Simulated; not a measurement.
# Fe2K2S4, a composed functional: a self-consistent calculation at fixed positions

Program: an electronic-structure code (development build), plane waves with its own PAW datasets. The cell is a known structure type with other elements put in, at an estimated volume. It was generated, and needn't be a real material.

## Input

Lengths are in Å, energies in eV and positions fractional. Keys for the starting density, mixing and convergence are left out.

```yaml
crystal:
  lattice:
    - [3.59225042, 5.8318912, 0.0]
    - [3.59225042, -5.8318912, 0.0]
    - [2.02641645, 0.0, -5.01555557]
  atoms:
    - { symbol: Fe, position: [0.0, 0.0, 0.75] }
    - { symbol: Fe, position: [0.0, 0.0, 0.25] }
    - { symbol: K, position: [0.355, 0.645, 0.75] }
    - { symbol: K, position: [0.645, 0.355, 0.25] }
    - { symbol: S, position: [0.312, 0.106, 0.9] }
    - { symbol: S, position: [0.894, 0.688, 0.6] }
    - { symbol: S, position: [0.688, 0.894, 0.1] }
    - { symbol: S, position: [0.106, 0.312, 0.4] }
kpoints:
  mp_grid: { grid: [3, 3, 4], shift: [0.0, 0.0, 0.0] }
magnetization:
  spin_polarized: false
scf:
  occupations: { method: fermi_dirac }
  lower_state_search: "off"
hamiltonian:
  pseudopotentials: { kind: paw }
  xc: { exchange: rpw86, correlation: lda }
basis:
  ecutwfc: 420
```

## Result

- Free energy: -15958.8407 eV per cell, -1994.8551 eV per atom (its zero depends on the PAW datasets)
- Energy extrapolated to zero smearing: -15958.6821 eV per cell
- Valence electrons: 74
- k-points at the start of the run: 14
- Spin: not polarised

Electrons near each atom are the smooth valence density's integral over a sphere (radii in Å: Fe 1.40, K 1.40, S 1.32). The spheres may overlap, only waves up to 11 Å⁻¹ are summed, and the values aren't ionic charges.

| Atom | Electrons |
|---|---|
| Fe 1 | 15.82 |
| Fe 2 | 15.82 |
| K 3 | 7.81 |
| K 4 | 7.81 |
| S 5 | 5.32 |
| S 6 | 5.32 |
| S 7 | 5.32 |
| S 8 | 5.32 |

Long-wave Fourier components of the smooth valence density, as its integral over the cell times exp(-iG·r), in electrons:

| h k l | d, Å | Re | Im |
|---|---|---|---|
| 1 -1 0 | 5.832 | 30.5 | 0.00 |
| 0 1 0 | 5.785 | 23.7 | 0.00 |
| 1 0 0 | 5.785 | 23.7 | 0.00 |
| 0 1 1 | 4.602 | -3.90 | 0.00 |
| 1 0 1 | 4.602 | 3.90 | 0.00 |
| 1 -1 1 | 3.803 | -3.36 | 0.00 |
| 1 -1 -1 | 3.803 | 3.36 | 0.00 |
| 1 -2 0 | 3.358 | 33.0 | 0.00 |
| 2 -1 0 | 3.358 | 33.0 | 0.00 |
| 1 1 0 | 3.331 | 24.3 | 0.00 |
| 0 1 -1 | 3.296 | 15.6 | 0.00 |
| 1 0 -1 | 3.296 | -15.6 | 0.00 |
| 1 -2 -1 | 3.071 | 2.39 | 0.00 |
| 2 -1 1 | 3.071 | -2.39 | 0.00 |

This state isn't known to be the ground state.
